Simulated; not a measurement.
# F6FeNb, r2SCAN: a self-consistent calculation at fixed positions

Program: an electronic-structure code (development build), plane waves with its own PAW datasets. The cell matches entry 1000244 of the Crystallography Open Database, at 1.001 times its volume per atom.

## Input

Lengths are in Å, energies in eV and positions fractional. Keys for the starting density, mixing and convergence are left out.

```yaml
crystal:
  lattice:
    - [2.698358, 4.673689, 0.0]
    - [-2.698358, 4.673689, 0.0]
    - [0.0, -3.115793, 4.717429]
  atoms:
    - { symbol: F, position: [0.3557, 0.1713, 0.2649] }
    - { symbol: F, position: [0.7379, 0.3557, 0.2649] }
    - { symbol: F, position: [0.1713, 0.7379, 0.2649] }
    - { symbol: F, position: [0.6443, 0.8287, 0.7351] }
    - { symbol: F, position: [0.2621, 0.6443, 0.7351] }
    - { symbol: F, position: [0.8287, 0.2621, 0.7351] }
    - { symbol: Fe, position: [0.0, 0.0, 0.0] }
    - { symbol: Nb, position: [0.5, 0.5, 0.5] }
kpoints:
  mp_grid: { grid: [4, 4, 4], shift: [0.0, 0.0, 0.5] }
magnetization:
  spin_polarized: false
scf:
  occupations: { method: gaussian, width: 0.0259 }
  lower_state_search: "off"
hamiltonian:
  pseudopotentials: { kind: paw }
  xc: r2scan
basis:
  ecutwfc: 500
```

## Result

- Free energy: -13911.2548 eV per cell, -1738.9069 eV per atom (its zero depends on the PAW datasets)
- Energy extrapolated to zero smearing: -13911.2530 eV per cell
- Valence electrons: 71
- k-points at the start of the run: 12
- Spin: not polarised

Electrons near each atom are the smooth valence density's integral over a sphere (radii in Å: F 0.96, Fe 1.40, Nb 1.40). The spheres may overlap, only waves up to 11 Å⁻¹ are summed, and the values aren't ionic charges.

| Atom | Electrons |
|---|---|
| F 1 | 6.78 |
| F 2 | 6.78 |
| F 3 | 6.78 |
| F 4 | 6.78 |
| F 5 | 6.78 |
| F 6 | 6.78 |
| Fe 7 | 15.27 |
| Nb 8 | 12.29 |

Long-wave Fourier components of the smooth valence density, as its integral over the cell times exp(-iG·r), in electrons:

| h k l | d, Å | Re | Im |
|---|---|---|---|
| 0 0 1 | 4.717 | 0.69 | 0.00 |
| 0 1 0 | 4.438 | 1.62 | 0.00 |
| 1 0 0 | 4.438 | 1.62 | 0.00 |
| 1 1 -1 | 4.438 | 1.62 | 0.00 |
| 0 1 -1 | 3.900 | 29.3 | 0.00 |
| 1 0 -1 | 3.900 | 29.3 | 0.00 |
| 1 1 0 | 3.900 | 29.3 | 0.00 |
| 0 1 1 | 2.821 | 10.3 | 0.00 |
| 1 0 1 | 2.821 | 10.3 | 0.00 |
| 1 1 -2 | 2.821 | 10.3 | 0.00 |
| 1 -1 0 | 2.698 | 3.70 | 0.00 |
| 1 2 -1 | 2.698 | 3.70 | 0.00 |
| 2 1 -1 | 2.698 | 3.70 | 0.00 |
| 0 1 -2 | 2.421 | 5.71 | 0.00 |

This state isn't known to be the ground state.
